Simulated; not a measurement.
# Sc5Sn8, PBE: a self-consistent calculation at fixed positions

Program: an electronic-structure code (development build), plane waves with its own PAW datasets. The system is an isolated atom, molecule or cluster in a periodic box.

## Input

Lengths are in Å, energies in eV and positions fractional. Keys for the starting density, mixing and convergence are left out.

```yaml
crystal:
  lattice:
    - [14.131601, 0.0, 0.0]
    - [0.0, 15.573165, 0.0]
    - [0.0, 0.0, 14.156793]
  atoms:
    - { symbol: Sc, position: [0.47644311, 0.497482242, 0.505101503] }
    - { symbol: Sn, position: [0.344523051, 0.548440811, 0.66864782] }
    - { symbol: Sn, position: [0.518805214, 0.687810506, 0.482363984] }
    - { symbol: Sn, position: [0.553269984, 0.468796484, 0.30529033] }
    - { symbol: Sn, position: [0.376927557, 0.327429187, 0.496115901] }
    - { symbol: Sc, position: [0.648360466, 0.640538331, 0.316678293] }
    - { symbol: Sc, position: [0.305834569, 0.356743047, 0.69470967] }
    - { symbol: Sc, position: [0.448377006, 0.722475668, 0.680595714] }
    - { symbol: Sc, position: [0.503093178, 0.277524332, 0.332309813] }
    - { symbol: Sn, position: [0.529938754, 0.388290621, 0.691960595] }
    - { symbol: Sn, position: [0.694165431, 0.527331531, 0.498769442] }
    - { symbol: Sn, position: [0.623590284, 0.349377342, 0.508827409] }
    - { symbol: Sn, position: [0.313176645, 0.654901339, 0.499740469] }
kpoints:
  mp_grid: { grid: [1, 1, 1], shift: [0.0, 0.0, 0.0] }
magnetization:
  spin_polarized: false
scf:
  occupations: { method: fermi_dirac }
  lower_state_search: "off"
hamiltonian:
  pseudopotentials: { kind: paw }
  xc: pbe
total_charge: -1
basis:
  ecutwfc: 420
```

## Result

- Free energy: -58862.7835 eV per cell, -4527.9064 eV per atom (its zero depends on the PAW datasets)
- Energy extrapolated to zero smearing: -58862.4045 eV per cell
- Valence electrons: 168
- k-points at the start of the run: 1
- Spin: not polarised

Electrons near each atom are the smooth valence density's integral over a sphere (radii in Å: Sc 1.40, Sn 1.40). The spheres may overlap, only waves up to 11 Å⁻¹ are summed, and the values aren't ionic charges.

| Atom | Electrons |
|---|---|
| Sc 1 | 9.44 |
| Sn 2 | 12.21 |
| Sn 3 | 12.22 |
| Sn 4 | 12.17 |
| Sn 5 | 12.18 |
| Sc 6 | 9.31 |
| Sc 7 | 9.31 |
| Sc 8 | 9.31 |
| Sc 9 | 9.31 |
| Sn 10 | 12.10 |
| Sn 11 | 12.12 |
| Sn 12 | 12.17 |
| Sn 13 | 12.14 |

Long-wave Fourier components of the smooth valence density, as its integral over the cell times exp(-iG·r), in electrons:

| h k l | d, Å | Re | Im |
|---|---|---|---|
| 0 1 0 | 15.573 | -106 | -4.61 |
| 0 0 1 | 14.157 | -113 | 11.6 |
| 1 0 0 | 14.132 | -118 | -8.63 |
| 0 1 1 | 10.475 | 71.4 | -8.88 |
| 0 1 -1 | 10.475 | 70.0 | 7.68 |
| 1 1 0 | 10.465 | 73.1 | 6.37 |
| 1 -1 0 | 10.465 | 70.5 | -6.28 |
| 1 0 1 | 10.001 | 108 | 0.40 |
| 1 0 -1 | 10.001 | 46.8 | 7.65 |
| 1 1 1 | 8.415 | -67.4 | 8.56 |
| 1 1 -1 | 8.415 | -34.0 | -7.26 |
| 1 -1 1 | 8.415 | -68.4 | 0.66 |
| 1 -1 -1 | 8.415 | -15.3 | 7.48 |
| 0 2 0 | 7.787 | -1.01 | 7.86 |

This state isn't known to be the ground state.
